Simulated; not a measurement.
# O4Na4Cu4, a composed functional: a self-consistent calculation at fixed positions

Program: an electronic-structure code (development build), plane waves with its own PAW datasets. The cell matches entry 1527531 of the Crystallography Open Database, at 0.974 times its volume per atom.

## Input

Lengths are in Å, energies in eV and positions fractional. Keys for the starting density, mixing and convergence are left out.

```yaml
crystal:
  lattice:
    - [-4.39596042, 4.39596042, 2.3144459]
    - [4.39596042, -4.39596042, 2.3144459]
    - [4.39596042, 4.39596042, -2.3144459]
  atoms:
    - { symbol: O, position: [0.75, 0.93, 0.18] }
    - { symbol: O, position: [0.07, 0.25, 0.82] }
    - { symbol: O, position: [0.75, 0.57, 0.82] }
    - { symbol: O, position: [0.43, 0.25, 0.18] }
    - { symbol: Na, position: [0.25, 0.43, 0.18] }
    - { symbol: Na, position: [0.57, 0.75, 0.82] }
    - { symbol: Na, position: [0.25, 0.07, 0.82] }
    - { symbol: Na, position: [0.93, 0.75, 0.18] }
    - { symbol: Cu, position: [0.897, 0.1, 0.497] }
    - { symbol: Cu, position: [0.9, 0.397, 0.797] }
    - { symbol: Cu, position: [0.603, 0.4, 0.503] }
    - { symbol: Cu, position: [0.6, 0.103, 0.203] }
kpoints:
  mp_grid: { grid: [5, 5, 3], shift: [0.0, 0.0, 0.0] }
magnetization:
  spin_polarized: false
scf:
  occupations: { method: fermi_dirac }
  lower_state_search: "off"
hamiltonian:
  pseudopotentials: { kind: paw }
  xc: { exchange: { b88: 0.39, rpbe: 0.61 }, correlation: pbe }
basis:
  ecutwfc: 420
```

## Result

- Free energy: -34758.5415 eV per cell, -2896.5451 eV per atom (its zero depends on the PAW datasets)
- Energy extrapolated to zero smearing: -34758.5412 eV per cell
- Valence electrons: 136
- k-points at the start of the run: 38
- Spin: not polarised

Electrons near each atom are the smooth valence density's integral over a sphere (radii in Å: O 0.95, Na 1.40, Cu 1.40). The spheres may overlap, only waves up to 11 Å⁻¹ are summed, and the values aren't ionic charges.

| Atom | Electrons |
|---|---|
| O 1 | 5.61 |
| O 2 | 5.61 |
| O 3 | 5.61 |
| O 4 | 5.61 |
| Na 5 | 8.56 |
| Na 6 | 8.56 |
| Na 7 | 8.56 |
| Na 8 | 8.56 |
| Cu 9 | 18.58 |
| Cu 10 | 18.58 |
| Cu 11 | 18.58 |
| Cu 12 | 18.58 |

Long-wave Fourier components of the smooth valence density, as the integral over the cell of the density times exp(-iG·r), in electrons:

| h k l | d, Å | Re | Im |
|---|---|---|---|
| 0 0 1 | 6.217 | -1.28 | 0.00 |
| 1 -1 0 | 6.217 | -1.28 | 0.00 |
| 1 -1 1 | 4.396 | -9.76 | 0.00 |
| 1 -1 -1 | 4.396 | -9.76 | 0.00 |
| 0 1 0 | 4.096 | 0.00 | -36.3 |
| 0 1 -1 | 4.096 | 0.00 | 36.3 |
| 1 0 0 | 4.096 | 0.00 | 36.3 |
| 1 0 -1 | 4.096 | 0.00 | -36.3 |
| 0 0 2 | 3.108 | -24.0 | 0.00 |
| 2 -2 0 | 3.108 | -24.0 | 0.00 |
| 0 1 1 | 2.997 | 0.00 | -5.95 |
| 0 1 -2 | 2.997 | 0.00 | 4.82 |
| 1 0 1 | 2.997 | 0.00 | 4.82 |
| 1 0 -2 | 2.997 | 0.00 | -5.95 |

This state isn't known to be the ground state.
